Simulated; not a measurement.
# Li3GdBi2, HSE06: a self-consistent calculation at fixed positions

Program: an electronic-structure code (development build), plane waves with its own PAW datasets. The cell is a known structure type with other elements put in, then strained and with its atoms displaced. It was generated, and needn't be a real material.

## Input

Lengths are in Å, energies in eV and positions fractional. Keys for the starting density, mixing and convergence are left out.

```yaml
crystal:
  lattice:
    - [2.345307, 3.89044, -0.089725]
    - [-2.31959, 3.875592, -0.068175]
    - [-0.034329, -0.145227, 7.490083]
  atoms:
    - { symbol: Li, position: [0.301081, 0.360947, 0.630391] }
    - { symbol: Li, position: [0.730449, 0.658267, 0.31162] }
    - { symbol: Li, position: [0.085357, 0.959307, 0.50687] }
    - { symbol: Gd, position: [0.952045, 0.01383, 0.980349], spin: 7.0 }
    - { symbol: Bi, position: [0.370157, 0.315779, 0.24624] }
    - { symbol: Bi, position: [0.646761, 0.628251, 0.759504] }
kpoints:
  mp_grid: { grid: [3, 3, 1], shift: [0, 0, 0] }
magnetization:
  spin_polarized: true
scf:
  occupations: { method: cold, width: 0.0132 }
hamiltonian:
  pseudopotentials: { kind: paw }
  xc: hse06
basis:
  ecutwfc: 420
```

## Result

The hybrid ran on the mesh above. Its free energy and density were then corrected to a 5×5×3 mesh, by adding the change that a PBE run showed between the two meshes.

- Free energy: -34753.9776 eV per cell, -5792.3296 eV per atom (its zero depends on the PAW datasets)
- Valence electrons: 57
- k-points at the start of the run: 5
- Spin: collinear
- Total spin moment of the cell: about 7.0 μB

Electrons near each atom are the smooth valence density's integral over a sphere (radii in Å: Li 1.40, Gd 1.40, Bi 1.40). The spheres may overlap, only waves up to 11 Å⁻¹ are summed, and the values aren't ionic charges. The spin moments are the program's own, from other spheres that don't overlap.

| Atom | Electrons | Spin moment, μB |
|---|---|---|
| Li 1 | 2.83 | -0.01 |
| Li 2 | 2.82 | -0.01 |
| Li 3 | 2.53 | 0.00 |
| Gd 4 | 15.59 | 7.06 |
| Bi 5 | 13.07 | -0.02 |
| Bi 6 | 13.11 | -0.03 |

Long-wave Fourier components of the smooth valence density, as its integral over the cell times exp(-iG·r), in electrons:

| h k l | d, Å | Re | Im |
|---|---|---|---|
| 0 0 1 | 7.485 | 11.6 | 1.52 |
| 1 0 0 | 4.009 | -0.37 | 3.49 |
| 0 1 0 | 3.987 | 0.80 | -2.43 |
| 1 1 0 | 3.881 | 5.88 | 1.83 |
| 0 0 2 | 3.743 | -7.38 | 2.88 |
| 1 0 -1 | 3.576 | 21.0 | 3.39 |
| 0 1 -1 | 3.538 | 23.0 | 0.23 |
| 1 1 -1 | 3.502 | -4.42 | -2.35 |
| 0 1 1 | 3.501 | -1.97 | -2.00 |
| 1 0 1 | 3.493 | -1.89 | 7.27 |
| 1 1 1 | 3.391 | 24.7 | 6.15 |
| 1 0 -2 | 2.775 | 24.5 | -2.04 |
| 1 1 -2 | 2.749 | 12.7 | 0.54 |
| 0 1 -2 | 2.746 | 22.4 | -2.09 |

This state isn't known to be the ground state.
